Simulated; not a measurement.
# Cl6Zr6, PBE: a self-consistent calculation at fixed positions

Program: an electronic-structure code (development build), plane waves with its own PAW datasets. The cell is a slab in vacuum. It was generated, and needn't be a real material.

## Input

Lengths are in Å, energies in eV and positions fractional. Keys for the starting density, mixing and convergence are left out.

```yaml
crystal:
  lattice:
    - [3.575443, 0.0, 0.0]
    - [1.618939, -2.994432, 0.0]
    - [0.0, 0.0, 35.822284]
  atoms:
    - { symbol: Cl, position: [0.185027, 0.067533, 0.155373] }
    - { symbol: Cl, position: [0.020856, 0.325002, 0.41319] }
    - { symbol: Cl, position: [0.717197, 0.776027, 0.666885] }
    - { symbol: Cl, position: [0.511074, 0.415739, 0.103738] }
    - { symbol: Cl, position: [0.219487, 0.851863, 0.351021] }
    - { symbol: Cl, position: [0.930302, 0.30505, 0.608908] }
    - { symbol: Zr, position: [0.922118, 0.58684, 0.221938] }
    - { symbol: Zr, position: [0.599365, 0.040904, 0.479944] }
    - { symbol: Zr, position: [0.18758, 0.430523, 0.739608] }
    - { symbol: Zr, position: [0.829743, 0.795814, 0.02679] }
    - { symbol: Zr, position: [0.570786, 0.223972, 0.278148] }
    - { symbol: Zr, position: [0.220314, 0.651795, 0.533522] }
kpoints:
  mp_grid: { grid: [6, 6, 1], shift: [0.0, 0.0, 0.0] }
magnetization:
  spin_polarized: false
scf:
  occupations: { method: fermi_dirac }
  lower_state_search: "off"
hamiltonian:
  pseudopotentials: { kind: paw }
  xc: pbe
basis:
  ecutwfc: 420
```

## Result

- Free energy: -31579.2761 eV per cell, -2631.6063 eV per atom (its zero depends on the PAW datasets)
- Energy extrapolated to zero smearing: -31579.0721 eV per cell
- Valence electrons: 114
- k-points at the start of the run: 20
- Spin: not polarised

Electrons near each atom are the smooth valence density's integral over a sphere (radii in Å: Cl 1.28, Zr 1.40). The spheres may overlap, only waves up to 11 Å⁻¹ are summed, and the values aren't ionic charges.

| Atom | Electrons |
|---|---|
| Cl 1 | 6.11 |
| Cl 2 | 6.08 |
| Cl 3 | 6.05 |
| Cl 4 | 6.06 |
| Cl 5 | 6.06 |
| Cl 6 | 6.06 |
| Zr 7 | 9.96 |
| Zr 8 | 10.01 |
| Zr 9 | 9.65 |
| Zr 10 | 9.64 |
| Zr 11 | 9.94 |
| Zr 12 | 10.01 |

Long-wave Fourier components of the smooth valence density, as its integral over the cell times exp(-iG·r), in electrons:

| h k l | d, Å | Re | Im |
|---|---|---|---|
| 0 0 1 | 35.822 | -22.1 | -21.4 |
| 0 0 2 | 17.911 | -2.19 | -20.3 |
| 0 0 3 | 11.941 | 0.00 | -5.14 |
| 0 0 4 | 8.956 | 23.6 | -0.93 |
| 0 0 5 | 7.165 | -6.37 | -4.71 |
| 0 0 6 | 5.970 | -0.85 | -7.53 |
| 0 0 7 | 5.117 | 0.22 | -4.30 |
| 0 0 8 | 4.478 | 19.7 | -6.57 |
| 0 0 9 | 3.980 | -2.61 | -1.77 |
| 0 0 10 | 3.582 | -4.77 | -11.8 |
| 0 0 11 | 3.257 | 2.35 | -11.6 |
| 1 0 0 | 3.145 | 5.85 | 0.74 |
| 1 0 1 | 3.133 | 4.19 | 8.52 |
| 1 0 -1 | 3.133 | -3.04 | 3.05 |

This state isn't known to be the ground state.
